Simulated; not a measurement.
# TeW, a composed functional: a self-consistent calculation at fixed positions

Program: an electronic-structure code (development build), plane waves with its own PAW datasets. The cell is a known structure type with other elements put in, at an estimated volume. It was generated, and needn't be a real material.

## Input

Lengths are in Å, energies in eV and positions fractional. Keys for the starting density, mixing and convergence are left out.

```yaml
crystal:
  lattice:
    - [0.0, 2.981648, 2.981648]
    - [2.981648, 0.0, 2.981648]
    - [2.981648, 2.981648, 0.0]
  atoms:
    - { symbol: Te, position: [0.25, 0.25, 0.25] }
    - { symbol: W, position: [0.0, 0.0, 0.0] }
kpoints:
  mp_grid: { grid: [3, 3, 3], shift: [0, 0, 0] }
magnetization:
  spin_polarized: false
scf:
  occupations: { method: fermi_dirac }
hamiltonian:
  pseudopotentials: { kind: paw }
  xc:
    exchange: pbe
    correlation: pbe
    exx: { coeff: 0.256, omega: 0.292 }
basis:
  ecutwfc: 420
```

## Result

The hybrid ran on the mesh above. Its free energy and density were then corrected to a 5×5×5 mesh, by adding the change that a PBE run showed between the two meshes.

- Free energy: -17367.0124 eV per cell, -8683.5062 eV per atom (its zero depends on the PAW datasets)
- Valence electrons: 30
- k-points at the start of the run: 4
- Spin: not polarised

Electrons near each atom are the smooth valence density's integral over a sphere (radii in Å: Te 1.40, W 1.40). The spheres may overlap, only waves up to 11 Å⁻¹ are summed, and the values aren't ionic charges.

| Atom | Electrons |
|---|---|
| Te 1 | 14.50 |
| W 2 | 12.53 |

Long-wave Fourier components of the smooth valence density, as its integral over the cell times exp(-iG·r), in electrons:

| h k l | d, Å | Re | Im |
|---|---|---|---|
| 0 0 1 | 3.443 | 8.43 | -10.5 |
| 0 1 0 | 3.443 | 8.43 | -10.5 |
| 1 0 0 | 3.443 | 8.43 | -10.5 |
| 1 1 1 | 3.443 | 8.43 | 10.5 |
| 0 1 1 | 2.982 | -2.01 | 0.00 |
| 1 0 1 | 2.982 | -2.01 | 0.00 |
| 1 1 0 | 2.982 | -2.01 | 0.00 |
| 0 1 -1 | 2.108 | 10.8 | 0.00 |
| 1 0 -1 | 2.108 | 10.8 | 0.00 |
| 1 1 2 | 2.108 | 10.8 | 0.00 |
| 1 2 1 | 2.108 | 10.8 | 0.00 |
| 1 -1 0 | 2.108 | 10.8 | 0.00 |
| 2 1 1 | 2.108 | 10.8 | 0.00 |
| 0 1 2 | 1.798 | 3.08 | 5.05 |

This state isn't known to be the ground state.
